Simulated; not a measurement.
# Lu2Cs2Br6, B3LYP: a self-consistent calculation at fixed positions

Program: an electronic-structure code (development build), plane waves with its own PAW datasets. The cell is a known structure type with other elements put in, then strained and with its atoms displaced. It was generated, and needn't be a real material.

## Input

Lengths are in Å, energies in eV and positions fractional. Keys for the starting density, mixing and convergence are left out.

```yaml
crystal:
  lattice:
    - [7.426913, -0.001031, -0.000344]
    - [-3.71435, 6.433404, 0.000143]
    - [-0.000292, -2.8e-05, 6.295504]
  atoms:
    - { symbol: Lu, position: [0.957616, 0.966012, 0.965998] }
    - { symbol: Lu, position: [0.016551, 0.002294, 0.520116] }
    - { symbol: Cs, position: [0.292154, 0.665901, 0.767343] }
    - { symbol: Cs, position: [0.646392, 0.33626, 0.234918] }
    - { symbol: Br, position: [0.171872, 0.344695, 0.238792] }
    - { symbol: Br, position: [0.82726, 0.145895, 0.761059] }
    - { symbol: Br, position: [0.694841, 0.829105, 0.255514] }
    - { symbol: Br, position: [0.822717, 0.6602, 0.7605] }
    - { symbol: Br, position: [0.16677, 0.837689, 0.236401] }
    - { symbol: Br, position: [0.319356, 0.17297, 0.756313] }
kpoints:
  mp_grid: { grid: [2, 2, 2], shift: [0, 0, 0] }
magnetization:
  spin_polarized: false
scf:
  occupations: { method: gaussian, width: 0.0263 }
hamiltonian:
  pseudopotentials: { kind: paw }
  xc: b3lyp
basis:
  ecutwfc: 420
```

## Result

The hybrid ran on the mesh above. Its free energy and density were then corrected to a 3×3×3 mesh, by adding the change that a BLYP run showed between the two meshes.

- Free energy: -57639.5962 eV per cell, -5763.9596 eV per atom (its zero depends on the PAW datasets)
- Valence electrons: 110
- k-points at the start of the run: 8
- Spin: not polarised

Electrons near each atom are the smooth valence density's integral over a sphere (radii in Å: Lu 1.40, Cs 1.40, Br 1.40). The spheres may overlap, only waves up to 11 Å⁻¹ are summed, and the values aren't ionic charges.

| Atom | Electrons |
|---|---|
| Lu 1 | 23.56 |
| Lu 2 | 23.33 |
| Cs 3 | 6.70 |
| Cs 4 | 6.69 |
| Br 5 | 6.18 |
| Br 6 | 6.37 |
| Br 7 | 6.33 |
| Br 8 | 6.38 |
| Br 9 | 6.23 |
| Br 10 | 6.32 |

Long-wave Fourier components of the smooth valence density, as its integral over the cell times exp(-iG·r), in electrons:

| h k l | d, Å | Re | Im |
|---|---|---|---|
| 1 -1 0 | 6.433 | 45.8 | -2.19 |
| 0 1 0 | 6.433 | 43.5 | 4.92 |
| 1 0 0 | 6.431 | 45.0 | 2.78 |
| 0 0 1 | 6.295 | 2.76 | 7.51 |
| 1 -1 -1 | 4.500 | 0.58 | -3.03 |
| 0 1 -1 | 4.499 | 0.39 | -3.13 |
| 0 1 1 | 4.499 | -2.81 | 11.9 |
| 1 -1 1 | 4.499 | -2.21 | 8.10 |
| 1 0 -1 | 4.499 | -1.01 | -1.11 |
| 1 0 1 | 4.499 | -0.46 | 14.9 |
| 1 -2 0 | 3.714 | 38.6 | -2.79 |
| 2 -1 0 | 3.713 | 37.5 | 6.73 |
| 1 1 0 | 3.713 | 36.7 | 9.21 |
| 2 -2 0 | 3.216 | 24.7 | -2.25 |

This state isn't known to be the ground state.
